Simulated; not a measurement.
# AuF5CuTe, r2SCAN: a self-consistent calculation at fixed positions

Program: an electronic-structure code (development build), plane waves with its own PAW datasets. The cell is a crystal's, with a point defect. It was generated, and needn't be a real material.

## Input

Lengths are in Å, energies in eV and positions fractional. Keys for the starting density, mixing and convergence are left out.

```yaml
crystal:
  lattice:
    - [6.231848, -0.018159, -0.003355]
    - [0.01986, 5.620016, -0.000204]
    - [-0.634692, -1.259425, 3.934064]
  atoms:
    - { symbol: Au, position: [0.008783, 0.970747, 0.957849] }
    - { symbol: F, position: [0.166063, 0.270102, 0.775008] }
    - { symbol: F, position: [0.904582, 0.761895, 0.199969] }
    - { symbol: F, position: [0.486583, 0.460589, 0.499916] }
    - { symbol: F, position: [0.683384, 0.135013, 0.843207] }
    - { symbol: F, position: [0.297014, 0.920339, 0.095335] }
    - { symbol: Cu, position: [0.51561, 0.463979, 0.948058] }
    - { symbol: Te, position: [0.129018, 0.567687, 0.456494] }
kpoints:
  mp_grid: { grid: [3, 4, 5], shift: [0.5, 0.5, 0.5] }
magnetization:
  spin_polarized: false
scf:
  occupations: { method: cold, width: 0.0337 }
  lower_state_search: "off"
hamiltonian:
  pseudopotentials: { kind: paw }
  xc: r2scan
basis:
  ecutwfc: 500
```

## Result

- Free energy: -30830.2558 eV per cell, -3853.7820 eV per atom (its zero depends on the PAW datasets)
- Energy extrapolated to zero smearing: -30830.2558 eV per cell
- Valence electrons: 89
- k-points at the start of the run: 30
- Spin: not polarised

Electrons near each atom are the smooth valence density's integral over a sphere (radii in Å: Au 1.40, F 0.96, Cu 1.40, Te 1.40). The spheres may overlap, only waves up to 11 Å⁻¹ are summed, and the values aren't ionic charges.

| Atom | Electrons |
|---|---|
| Au 1 | 18.09 |
| F 2 | 6.65 |
| F 3 | 6.77 |
| F 4 | 6.70 |
| F 5 | 6.64 |
| F 6 | 6.74 |
| Cu 7 | 18.30 |
| Te 8 | 13.81 |

Long-wave Fourier components of the smooth valence density, as its integral over the cell times exp(-iG·r), in electrons:

| h k l | d, Å | Re | Im |
|---|---|---|---|
| 1 0 0 | 6.153 | 5.93 | -11.8 |
| 0 1 0 | 5.352 | -9.27 | 0.93 |
| 1 -1 0 | 4.137 | 22.9 | -8.72 |
| 1 1 0 | 3.946 | 26.9 | 18.8 |
| 0 0 1 | 3.934 | 22.9 | 7.78 |
| 0 1 -1 | 3.765 | 1.75 | -3.56 |
| 1 0 -1 | 3.582 | -1.93 | 13.3 |
| 1 1 -1 | 3.395 | 23.9 | -16.2 |
| 1 0 1 | 3.099 | -5.55 | 0.59 |
| 2 0 0 | 3.076 | 22.2 | -13.4 |
| 1 -1 1 | 3.055 | 15.1 | -3.95 |
| 0 1 1 | 2.789 | 31.7 | -2.72 |
| 2 -1 0 | 2.724 | -2.81 | 6.87 |
| 1 -1 -1 | 2.683 | 27.6 | -19.5 |

This state isn't known to be the ground state.
